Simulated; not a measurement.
# La3Ni2N3B2, a composed functional: a self-consistent calculation at fixed positions

Program: an electronic-structure code (development build), plane waves with its own PAW datasets. The cell is a slab in vacuum. It was generated, and needn't be a real material.

## Input

Lengths are in Å, energies in eV and positions fractional. Keys for the starting density, mixing and convergence are left out.

```yaml
crystal:
  lattice:
    - [10.557532, 0.0, 0.0]
    - [-0.481063, 3.567538, 0.0]
    - [0.0, 0.0, 20.24155086]
  atoms:
    - { symbol: La, position: [0.816076, 0.401141, 0.5800717] }
    - { symbol: La, position: [0.305525, 0.666415, 0.53316695] }
    - { symbol: Ni, position: [0.507405, 0.75594, 0.4199283], spin: 2.0 }
    - { symbol: Ni, position: [0.555257, 0.316546, 0.51679811], spin: -2.0 }
    - { symbol: "N", position: [0.265954, 0.121343, 0.4450967] }
    - { symbol: "N", position: [0.778077, 0.90144, 0.49498166] }
    - { symbol: La, position: [0.031, 0.067303, 0.46837416] }
    - { symbol: "N", position: [0.066974, 0.582803, 0.56236167] }
    - { symbol: B, position: [0.387268, 0.195092, 0.43850371] }
    - { symbol: B, position: [0.644562, 0.852163, 0.49837606] }
kpoints:
  mp_grid: { grid: [2, 5, 1], shift: [0.0, 0.5, 0.0] }
magnetization:
  spin_polarized: true
scf:
  occupations: { method: fermi_dirac }
hamiltonian:
  pseudopotentials: { kind: paw }
  xc: { exchange: { pbe: 0.72, b88: 0.28 }, correlation: pbesol }
efield:
  axis: 3
  dipole_correction: true
  amplitude: -0.172
basis:
  ecutwfc: 420
```

## Result

- Free energy: -31968.6369 eV per cell, -3196.8637 eV per atom (its zero depends on the PAW datasets)
- Energy extrapolated to zero smearing: -31968.5168 eV per cell
- Valence electrons: 90
- k-points at the start of the run: 6
- Spin: collinear
- Total spin moment of the cell: about 0.4 μB

Electrons near each atom are the smooth valence density's integral over a sphere (radii in Å: La 1.40, Ni 1.38, N 1.02, B 1.15). The spheres may overlap, only waves up to 11 Å⁻¹ are summed, and the values aren't ionic charges. The spin moments are the program's own, from other spheres that don't overlap.

| Atom | Electrons | Spin moment, μB |
|---|---|---|
| La 1 | 8.26 | 0.06 |
| La 2 | 8.30 | 0.00 |
| Ni 3 | 17.45 | 0.00 |
| Ni 4 | 17.69 | 0.01 |
| N 5 | 5.16 | 0.00 |
| N 6 | 4.98 | 0.00 |
| La 7 | 8.25 | 0.01 |
| N 8 | 4.57 | 0.00 |
| B 9 | 3.80 | 0.00 |
| B 10 | 3.47 | 0.00 |

Long-wave Fourier components of the smooth valence density, as its integral over the cell times exp(-iG·r), in electrons:

| h k l | d, Å | Re | Im |
|---|---|---|---|
| 0 0 1 | 20.242 | -83.7 | -2.51 |
| 1 0 0 | 10.463 | -22.8 | 2.91 |
| 0 0 2 | 10.121 | 67.0 | 4.49 |
| 1 0 1 | 9.295 | 16.9 | 6.23 |
| 1 0 -1 | 9.295 | 25.6 | -11.3 |
| 1 0 2 | 7.274 | -9.78 | -12.6 |
| 1 0 -2 | 7.274 | -24.2 | 16.1 |
| 0 0 3 | 6.747 | -44.8 | -5.15 |
| 1 0 3 | 5.670 | 3.33 | 13.6 |
| 1 0 -3 | 5.670 | 19.1 | -16.3 |
| 2 0 0 | 5.231 | 19.1 | -5.63 |
| 2 0 1 | 5.065 | -18.6 | -2.25 |
| 2 0 -1 | 5.065 | -16.6 | 14.4 |
| 0 0 4 | 5.060 | 22.8 | 3.79 |

This state isn't known to be the ground state.
